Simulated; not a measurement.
# Rh2Si2La, a composed functional: a self-consistent calculation at fixed positions

Program: an electronic-structure code (development build), plane waves with its own PAW datasets. The cell is a known structure type with other elements put in, then strained and with its atoms displaced. It was generated, and needn't be a real material.

## Input

Lengths are in Å, energies in eV and positions fractional. Keys for the starting density, mixing and convergence are left out.

```yaml
crystal:
  lattice:
    - [-0.04087, 4.131104, 0.014816]
    - [4.111422, -0.04087, -0.022778]
    - [2.062561, 2.027369, -4.861141]
  atoms:
    - { symbol: Rh, position: [0.757332, 0.291632, 0.461071] }
    - { symbol: Rh, position: [0.247222, 0.708821, 0.512129] }
    - { symbol: Si, position: [0.382807, 0.373204, 0.257873] }
    - { symbol: Si, position: [0.611736, 0.575194, 0.781599] }
    - { symbol: La, position: [0.983854, 0.97775, 0.005587] }
kpoints:
  mp_grid: { grid: [5, 5, 4], shift: [0.5, 0.0, 0.5] }
magnetization:
  spin_polarized: false
scf:
  occupations: { method: fermi_dirac }
  lower_state_search: "off"
hamiltonian:
  pseudopotentials: { kind: paw }
  xc: { exchange: { pbe: 0.53, rpw86: 0.47 }, correlation: lyp }
basis:
  ecutwfc: 420
```

## Result

- Free energy: -20400.0203 eV per cell, -4080.0041 eV per atom (its zero depends on the PAW datasets)
- Energy extrapolated to zero smearing: -20399.9703 eV per cell
- Valence electrons: 53
- k-points at the start of the run: 50
- Spin: not polarised

Electrons near each atom are the smooth valence density's integral over a sphere (radii in Å: Rh 1.40, Si 1.40, La 1.40). The spheres may overlap, only waves up to 11 Å⁻¹ are summed, and the values aren't ionic charges.

| Atom | Electrons |
|---|---|
| Rh 1 | 16.68 |
| Rh 2 | 16.61 |
| Si 3 | 4.28 |
| Si 4 | 3.83 |
| La 5 | 8.38 |

Long-wave Fourier components of the smooth valence density, as its integral over the cell times exp(-iG·r), in electrons:

| h k l | d, Å | Re | Im |
|---|---|---|---|
| 0 0 1 | 4.857 | -20.2 | -2.66 |
| 1 0 0 | 3.811 | 3.64 | 0.54 |
| 0 1 1 | 3.801 | 5.73 | 0.72 |
| 1 0 1 | 3.791 | 6.28 | 0.90 |
| 0 1 0 | 3.771 | -3.91 | 0.31 |
| 1 -1 0 | 2.943 | -14.6 | -0.21 |
| 1 1 1 | 2.885 | -14.9 | -0.56 |
| 0 1 2 | 2.557 | 4.96 | 0.31 |
| 1 0 -1 | 2.557 | 0.13 | 0.85 |
| 1 0 2 | 2.539 | -1.53 | -0.91 |
| 1 -1 -1 | 2.531 | 21.0 | -1.76 |
| 0 1 -1 | 2.530 | 10.8 | 0.03 |
| 1 -1 1 | 2.503 | 19.6 | 0.93 |
| 1 1 2 | 2.484 | 20.2 | 3.20 |

This state isn't known to be the ground state.
